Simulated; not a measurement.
# F6Rb2Th, revPBE: a self-consistent calculation at fixed positions

Program: an electronic-structure code (development build), plane waves with its own PAW datasets. The cell is strained, with displaced atoms. It was generated, and needn't be a real material.

## Input

Lengths are in Å, energies in eV and positions fractional. Keys for the starting density, mixing and convergence are left out.

```yaml
crystal:
  lattice:
    - [3.432644, 6.11149, 0.031972]
    - [-3.474954, 6.135918, 0.037802]
    - [-0.00326, 0.022524, 3.981735]
  atoms:
    - { symbol: F, position: [0.239063, 0.772964, 0.533829] }
    - { symbol: F, position: [0.771352, 0.003147, 0.509354] }
    - { symbol: F, position: [0.990803, 0.213538, 0.467176] }
    - { symbol: Rb, position: [0.346308, 0.324228, 0.51078] }
    - { symbol: Rb, position: [0.652266, 0.672283, 0.468423] }
    - { symbol: F, position: [0.652825, 0.351134, 0.998286] }
    - { symbol: F, position: [0.338304, 0.004429, 0.992964] }
    - { symbol: F, position: [0.998861, 0.645243, 0.992597] }
    - { symbol: Th, position: [0.991579, 0.009715, 0.992561] }
kpoints:
  mp_grid: { grid: [3, 3, 5], shift: [0.0, 0.5, 0.0] }
magnetization:
  spin_polarized: false
scf:
  occupations: { method: cold, width: 0.0226 }
  lower_state_search: "off"
hamiltonian:
  pseudopotentials: { kind: paw }
  xc: revpbe
basis:
  ecutwfc: 420
```

## Result

- Free energy: -24665.0615 eV per cell, -2740.5624 eV per atom (its zero depends on the PAW datasets)
- Energy extrapolated to zero smearing: -24665.0615 eV per cell
- Valence electrons: 72
- k-points at the start of the run: 23
- Spin: not polarised

Electrons near each atom are the smooth valence density's integral over a sphere (radii in Å: F 0.96, Rb 1.40, Th 1.40). The spheres may overlap, only waves up to 11 Å⁻¹ are summed, and the values aren't ionic charges.

| Atom | Electrons |
|---|---|
| F 1 | 6.71 |
| F 2 | 6.71 |
| F 3 | 6.72 |
| Rb 4 | 7.48 |
| Rb 5 | 7.49 |
| F 6 | 6.70 |
| F 7 | 6.69 |
| F 8 | 6.67 |
| Th 9 | 8.34 |

Long-wave Fourier components of the smooth valence density, as its integral over the cell times exp(-iG·r), in electrons:

| h k l | d, Å | Re | Im |
|---|---|---|---|
| 1 1 0 | 6.123 | 10.3 | -0.95 |
| 0 1 0 | 6.035 | 9.66 | -0.82 |
| 1 0 0 | 5.999 | 7.66 | 0.56 |
| 0 0 1 | 3.982 | -4.97 | 0.60 |
| 1 2 0 | 3.525 | 3.68 | -6.89 |
| 2 1 0 | 3.504 | 1.63 | 5.74 |
| 1 -1 0 | 3.454 | 2.04 | -4.65 |
| 1 1 1 | 3.355 | -2.69 | 0.88 |
| 0 1 1 | 3.334 | -1.66 | 0.44 |
| 1 0 1 | 3.324 | 4.68 | -0.62 |
| 1 1 -1 | 3.321 | 2.28 | -1.51 |
| 0 1 -1 | 3.313 | 1.16 | -1.19 |
| 1 0 -1 | 3.311 | 0.34 | 0.19 |
| 2 2 0 | 3.062 | -3.32 | -2.98 |

This state isn't known to be the ground state.
